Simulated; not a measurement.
# Ca2Bi4O8, r2SCAN: a self-consistent calculation at fixed positions

Program: an electronic-structure code (development build), plane waves with its own PAW datasets. The cell is a known structure type with other elements put in, at an estimated volume. It was generated, and needn't be a real material.

## Input

Lengths are in Å, energies in eV and positions fractional. Keys for the starting density, mixing and convergence are left out.

```yaml
crystal:
  lattice:
    - [0.0, 6.414581, 0.0]
    - [6.414581, 0.0, 0.0]
    - [3.207291, 3.207291, -5.380307]
  atoms:
    - { symbol: Ca, position: [0.375, 0.125, 0.75] }
    - { symbol: Ca, position: [0.625, 0.875, 0.25] }
    - { symbol: Bi, position: [0.5, 0.5, 0.0] }
    - { symbol: Bi, position: [0.0, 0.5, 0.5] }
    - { symbol: Bi, position: [0.0, 0.5, 0.0] }
    - { symbol: Bi, position: [0.0, 0.0, 0.5] }
    - { symbol: O, position: [0.3714, 0.4786, 0.35] }
    - { symbol: O, position: [0.9786, 0.2786, 0.85] }
    - { symbol: O, position: [0.7786, 0.1714, 0.35] }
    - { symbol: O, position: [0.6714, 0.8714, 0.85] }
    - { symbol: O, position: [0.6286, 0.5214, 0.65] }
    - { symbol: O, position: [0.0214, 0.7214, 0.15] }
    - { symbol: O, position: [0.2214, 0.8286, 0.65] }
    - { symbol: O, position: [0.3286, 0.1286, 0.15] }
kpoints:
  mp_grid: { grid: [3, 3, 4], shift: [0.5, 0.5, 0.5] }
magnetization:
  spin_polarized: false
scf:
  occupations: { method: fermi_dirac }
  lower_state_search: "off"
hamiltonian:
  pseudopotentials: { kind: paw }
  xc: r2scan
basis:
  ecutwfc: 500
```

## Result

- Free energy: -57834.0868 eV per cell, -4131.0062 eV per atom (its zero depends on the PAW datasets)
- Energy extrapolated to zero smearing: -57834.0197 eV per cell
- Valence electrons: 128
- k-points at the start of the run: 18
- Spin: not polarised

Electrons near each atom are the smooth valence density's integral over a sphere (radii in Å: Ca 1.40, Bi 1.40, O 0.95). The spheres may overlap, only waves up to 11 Å⁻¹ are summed, and the values aren't ionic charges.

| Atom | Electrons |
|---|---|
| Ca 1 | 8.27 |
| Ca 2 | 8.27 |
| Bi 3 | 12.96 |
| Bi 4 | 12.96 |
| Bi 5 | 12.96 |
| Bi 6 | 12.96 |
| O 7 | 5.69 |
| O 8 | 5.69 |
| O 9 | 5.69 |
| O 10 | 5.69 |
| O 11 | 5.69 |
| O 12 | 5.69 |
| O 13 | 5.69 |
| O 14 | 5.69 |

Long-wave Fourier components of the smooth valence density, as the integral over the cell of the density times exp(-iG·r), in electrons:

| h k l | d, Å | Re | Im |
|---|---|---|---|
| 0 1 0 | 5.510 | -12.6 | 0.00 |
| 0 1 1 | 5.510 | -12.6 | 0.00 |
| 1 0 0 | 5.510 | 12.6 | 0.00 |
| 1 0 1 | 5.510 | -12.6 | 0.00 |
| 1 1 2 | 3.468 | 7.21 | 0.00 |
| 1 -1 1 | 3.468 | 7.21 | 0.00 |
| 1 -1 -1 | 3.468 | -7.21 | 0.00 |
| 1 1 0 | 3.468 | -7.21 | 0.00 |
| 0 2 1 | 3.207 | -10.4 | 0.00 |
| 2 0 1 | 3.207 | 10.4 | 0.00 |
| 0 1 2 | 3.131 | -13.3 | 0.00 |
| 0 1 -1 | 3.131 | -13.3 | 0.00 |
| 1 0 2 | 3.131 | 13.3 | 0.00 |
| 1 0 -1 | 3.131 | -13.3 | 0.00 |

This state isn't known to be the ground state.
